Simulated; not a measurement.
# Ba2O6NaOs, LDA: a self-consistent calculation at fixed positions

Program: an electronic-structure code (development build), plane waves with its own PAW datasets. The cell is strained, with displaced atoms. It was generated, and needn't be a real material.

## Input

Lengths are in Å, energies in eV and positions fractional. Keys for the starting density, mixing and convergence are left out.

```yaml
crystal:
  lattice:
    - [0.019166, 4.007965, 3.974177]
    - [3.991465, 0.014815, 3.978527]
    - [4.000525, 4.021375, 0.005756]
  atoms:
    - { symbol: Ba, position: [0.240603, 0.254831, 0.24214] }
    - { symbol: Ba, position: [0.750716, 0.756141, 0.748213] }
    - { symbol: O, position: [0.77521, 0.225197, 0.2283] }
    - { symbol: O, position: [0.23813, 0.775827, 0.209618] }
    - { symbol: O, position: [0.232995, 0.769968, 0.765079] }
    - { symbol: O, position: [0.773293, 0.225108, 0.772552] }
    - { symbol: O, position: [0.226774, 0.233268, 0.772798] }
    - { symbol: O, position: [0.767955, 0.771501, 0.232156] }
    - { symbol: Na, position: [0.493293, 0.509004, 0.482675] }
    - { symbol: Os, position: [0.003549, 0.000536, 0.999772] }
kpoints:
  mp_grid: { grid: [4, 4, 4], shift: [0.0, 0.0, 0.5] }
magnetization:
  spin_polarized: false
scf:
  occupations: { method: fermi_dirac }
  lower_state_search: "off"
hamiltonian:
  pseudopotentials: { kind: paw }
  xc: lda
basis:
  ecutwfc: 420
```

## Result

- Free energy: -27481.5127 eV per cell, -2748.1513 eV per atom (its zero depends on the PAW datasets)
- Energy extrapolated to zero smearing: -27481.4463 eV per cell
- Valence electrons: 81
- k-points at the start of the run: 32
- Spin: not polarised

Electrons near each atom are the smooth valence density's integral over a sphere (radii in Å: Ba 1.40, O 0.95, Na 1.40, Os 1.40). The spheres may overlap, only waves up to 11 Å⁻¹ are summed, and the values aren't ionic charges.

| Atom | Electrons |
|---|---|
| Ba 1 | 7.42 |
| Ba 2 | 7.42 |
| O 3 | 5.77 |
| O 4 | 5.80 |
| O 5 | 5.73 |
| O 6 | 5.74 |
| O 7 | 5.77 |
| O 8 | 5.74 |
| Na 9 | 8.99 |
| Os 10 | 17.05 |

Long-wave Fourier components of the smooth valence density, as the integral over the cell of the density times exp(-iG·r), in electrons:

| h k l | d, Å | Re | Im |
|---|---|---|---|
| 1 1 1 | 4.621 | 7.82 | -0.96 |
| 0 0 1 | 4.612 | 9.21 | -0.66 |
| 0 1 0 | 4.599 | 8.76 | 0.40 |
| 1 0 0 | 4.592 | 8.57 | -0.62 |
| 1 0 1 | 4.007 | 18.8 | 0.04 |
| 0 1 1 | 3.986 | 18.6 | 0.28 |
| 1 1 0 | 3.974 | 18.6 | -0.84 |
| 1 1 2 | 2.836 | 12.9 | 0.34 |
| 2 1 1 | 2.822 | 12.7 | 0.81 |
| 0 1 -1 | 2.821 | 12.9 | -1.08 |
| 1 2 1 | 2.818 | 12.7 | 0.10 |
| 1 -1 0 | 2.816 | 12.8 | 1.75 |
| 1 0 -1 | 2.811 | 12.6 | -1.32 |
| 2 1 2 | 2.419 | -0.18 | -1.88 |

This state isn't known to be the ground state.
